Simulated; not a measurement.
# Ba4Bi4Zn2, PBE: a self-consistent calculation at fixed positions

Program: an electronic-structure code (development build), plane waves with its own PAW datasets. The cell matches entry 4315627 of the Crystallography Open Database, at 1.013 times its volume per atom.

## Input

Lengths are in Å, energies in eV and positions fractional. Keys for the starting density, mixing and convergence are left out.

```yaml
crystal:
  lattice:
    - [0.0, 0.0, 7.118829]
    - [7.192638, -3.655316, 3.559414]
    - [7.192638, 3.655316, -3.559414]
  atoms:
    - { symbol: Ba, position: [0.29327, 0.07086, 0.6574] }
    - { symbol: Ba, position: [0.70673, 0.92914, 0.3426] }
    - { symbol: Ba, position: [0.20673, 0.6574, 0.07086] }
    - { symbol: Ba, position: [0.79327, 0.3426, 0.92914] }
    - { symbol: Bi, position: [0.28871, 0.82502, 0.40244] }
    - { symbol: Bi, position: [0.71129, 0.17498, 0.59756] }
    - { symbol: Bi, position: [0.21129, 0.40244, 0.82502] }
    - { symbol: Bi, position: [0.78871, 0.59756, 0.17498] }
    - { symbol: Zn, position: [0.25, 0.5, 0.5] }
    - { symbol: Zn, position: [0.75, 0.5, 0.5] }
kpoints:
  mp_grid: { grid: [4, 3, 3], shift: [0.0, 0.5, 0.5] }
magnetization:
  spin_polarized: false
scf:
  occupations: { method: fermi_dirac }
  lower_state_search: "off"
hamiltonian:
  pseudopotentials: { kind: paw }
  xc: pbe
basis:
  ecutwfc: 420
```

## Result

- Free energy: -80030.1268 eV per cell, -8003.0127 eV per atom (its zero depends on the PAW datasets)
- Energy extrapolated to zero smearing: -80030.1086 eV per cell
- Valence electrons: 124
- k-points at the start of the run: 14
- Spin: not polarised

Electrons near each atom are the smooth valence density's integral over a sphere (radii in Å: Ba 1.40, Bi 1.40, Zn 1.40). The spheres may overlap, only waves up to 11 Å⁻¹ are summed, and the values aren't ionic charges.

| Atom | Electrons |
|---|---|
| Ba 1 | 7.35 |
| Ba 2 | 7.35 |
| Ba 3 | 7.35 |
| Ba 4 | 7.35 |
| Bi 5 | 12.95 |
| Bi 6 | 12.95 |
| Bi 7 | 12.95 |
| Bi 8 | 12.95 |
| Zn 9 | 11.16 |
| Zn 10 | 11.16 |

Long-wave Fourier components of the smooth valence density, as its integral over the cell times exp(-iG·r), in electrons:

| h k l | d, Å | Re | Im |
|---|---|---|---|
| 0 1 1 | 7.193 | 25.5 | 0.00 |
| 0 1 0 | 6.517 | -26.0 | 0.00 |
| 0 0 1 | 6.517 | -26.0 | 0.00 |
| 1 2 0 | 4.160 | 20.1 | 0.00 |
| 1 -1 -1 | 4.160 | 20.1 | 0.00 |
| 1 0 -2 | 4.160 | -20.1 | 0.00 |
| 1 1 1 | 4.160 | -20.1 | 0.00 |
| 0 2 1 | 4.010 | -18.2 | 0.00 |
| 0 1 2 | 4.010 | -18.2 | 0.00 |
| 0 1 -1 | 3.655 | -31.3 | 0.00 |
| 0 2 2 | 3.596 | -35.3 | 0.00 |
| 2 1 -1 | 3.559 | 37.2 | 0.00 |
| 0 2 0 | 3.259 | 15.0 | 0.00 |
| 0 0 2 | 3.259 | 15.0 | 0.00 |

This state isn't known to be the ground state.
